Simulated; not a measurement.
# Gd2Sb2, LDA: a self-consistent calculation at fixed positions

Program: an electronic-structure code (development build), plane waves with its own PAW datasets. The cell is a known structure type with other elements put in, at an estimated volume. It was generated, and needn't be a real material.

## Input

Lengths are in Å, energies in eV and positions fractional. Keys for the starting density, mixing and convergence are left out.

```yaml
crystal:
  lattice:
    - [6.26727289, 3.13363644, 3.13363644]
    - [3.13363644, 6.26727289, 3.13363644]
    - [3.13363644, 3.13363644, 6.26727289]
  atoms:
    - { symbol: Gd, position: [0.0, 0.0, 0.0], spin: 7.0 }
    - { symbol: Gd, position: [0.5, 0.5, 0.5], spin: 7.0 }
    - { symbol: Sb, position: [0.25, 0.25, 0.25] }
    - { symbol: Sb, position: [0.75, 0.75, 0.75] }
kpoints:
  mp_grid: { grid: [5, 5, 5], shift: [0.5, 0.5, 0.5] }
magnetization:
  spin_polarized: true
scf:
  occupations: { method: gaussian, width: 0.0835 }
hamiltonian:
  pseudopotentials: { kind: paw }
  xc: lda
basis:
  ecutwfc: 420
```

## Result

- Free energy: -30930.0284 eV per cell, -7732.5071 eV per atom (its zero depends on the PAW datasets)
- Energy extrapolated to zero smearing: -30930.0273 eV per cell
- Valence electrons: 66
- k-points at the start of the run: 19
- Spin: collinear
- Total spin moment of the cell: about 14.0 μB

Electrons near each atom are the smooth valence density's integral over a sphere (radii in Å: Gd 1.40, Sb 1.40). The spheres may overlap, only waves up to 11 Å⁻¹ are summed, and the values aren't ionic charges. The spin moments are the program's own, from other spheres that don't overlap.

| Atom | Electrons | Spin moment, μB |
|---|---|---|
| Gd 1 | 15.68 | 6.94 |
| Gd 2 | 15.68 | 6.94 |
| Sb 3 | 13.31 | -0.04 |
| Sb 4 | 13.31 | -0.04 |

Long-wave Fourier components of the smooth valence density, as its integral over the cell times exp(-iG·r), in electrons:

| h k l | d, Å | Re | Im |
|---|---|---|---|
| 1 0 1 | 3.618 | 3.32 | 0.00 |
| 1 1 0 | 3.618 | 3.32 | 0.00 |
| 0 1 1 | 3.618 | 3.32 | 0.00 |
| 2 2 2 | 3.618 | 3.32 | 0.00 |
| 1 1 2 | 3.134 | 40.0 | 0.00 |
| 2 1 1 | 3.134 | 40.0 | 0.00 |
| 1 2 1 | 3.134 | 40.0 | 0.00 |
| 0 1 -1 | 2.216 | 28.2 | 0.00 |
| 1 0 -1 | 2.216 | 28.2 | 0.00 |
| 1 -1 0 | 2.216 | 28.2 | 0.00 |
| 2 3 3 | 2.216 | 28.2 | 0.00 |
| 3 2 3 | 2.216 | 28.2 | 0.00 |
| 3 3 2 | 2.216 | 28.2 | 0.00 |
| 0 0 2 | 1.890 | 1.21 | 0.00 |

This state isn't known to be the ground state.
